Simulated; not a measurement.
# O8Ta2In2, PBEsol with spin-orbit coupling: a self-consistent calculation at fixed positions

Program: an electronic-structure code (development build), plane waves with its own PAW datasets. The cell matches entry 4329321 of the Crystallography Open Database, at 0.974 times its volume per atom.

## Input

Lengths are in Å, energies in eV and positions fractional. Keys for the starting density, mixing and convergence are left out.

```yaml
crystal:
  lattice:
    - [4.788479, 0.0, 0.0]
    - [0.0, 5.725188, 0.0]
    - [-0.127151, 0.0, 5.110966]
  atoms:
    - { symbol: O, position: [0.23977, 0.11908, 0.59863] }
    - { symbol: O, position: [0.76023, 0.11908, 0.90137] }
    - { symbol: O, position: [0.76023, 0.88092, 0.40137] }
    - { symbol: O, position: [0.23977, 0.88092, 0.09863] }
    - { symbol: O, position: [0.28482, 0.39701, 0.06319] }
    - { symbol: O, position: [0.71518, 0.39701, 0.43681] }
    - { symbol: O, position: [0.71518, 0.60299, 0.93681] }
    - { symbol: O, position: [0.28482, 0.60299, 0.56319] }
    - { symbol: Ta, position: [0.5, 0.67397, 0.25] }
    - { symbol: Ta, position: [0.5, 0.32603, 0.75] }
    - { symbol: In, position: [0.0, 0.17845, 0.25] }
    - { symbol: In, position: [0.0, 0.82155, 0.75] }
kpoints:
  mp_grid: { grid: [4, 3, 4], shift: [0.0, 0.0, 0.5] }
magnetization:
  noncollinear: true
  spin_orbit: true
scf:
  occupations: { method: fermi_dirac }
hamiltonian:
  pseudopotentials: { kind: paw_fr }
  xc: pbesol
basis:
  ecutwfc: 420
```

## Result

- Free energy: -35206.9139 eV per cell, -2933.9095 eV per atom (its zero depends on the PAW datasets)
- Energy extrapolated to zero smearing: -35206.9139 eV per cell
- Valence electrons: 100
- k-points at the start of the run: 16
- Spin: spinor wavefunctions, with every site's spin moment under 0.01 μB

Electrons near each atom are the smooth valence density's integral over a sphere (radii in Å: O 0.95, Ta 1.40, In 1.40). The spheres may overlap, only waves up to 11 Å⁻¹ are summed, and the values aren't ionic charges.

| Atom | Electrons |
|---|---|
| O 1 | 5.78 |
| O 2 | 5.78 |
| O 3 | 5.78 |
| O 4 | 5.78 |
| O 5 | 5.79 |
| O 6 | 5.79 |
| O 7 | 5.79 |
| O 8 | 5.79 |
| Ta 9 | 12.13 |
| Ta 10 | 12.13 |
| In 11 | 11.73 |
| In 12 | 11.73 |

Long-wave Fourier components of the smooth valence density, as its integral over the cell times exp(-iG·r), in electrons:

| h k l | d, Å | Re | Im |
|---|---|---|---|
| 0 1 0 | 5.725 | -1.55 | 0.00 |
| 1 0 0 | 4.787 | -2.07 | 0.00 |
| 0 1 1 | 3.813 | 1.60 | 0.00 |
| 0 1 -1 | 3.813 | -1.60 | 0.00 |
| 1 1 0 | 3.672 | 19.1 | 0.00 |
| 1 -1 0 | 3.672 | 19.1 | 0.00 |
| 1 1 -1 | 3.010 | 23.7 | 0.00 |
| 1 -1 -1 | 3.010 | -23.7 | 0.00 |
| 1 1 1 | 2.956 | -22.9 | 0.00 |
| 1 -1 1 | 2.956 | 22.9 | 0.00 |
| 0 2 0 | 2.863 | -10.0 | 0.00 |
| 0 0 2 | 2.555 | -7.11 | 0.00 |
| 0 2 1 | 2.498 | -3.45 | 0.00 |
| 0 2 -1 | 2.498 | 3.45 | 0.00 |

This state isn't known to be the ground state.
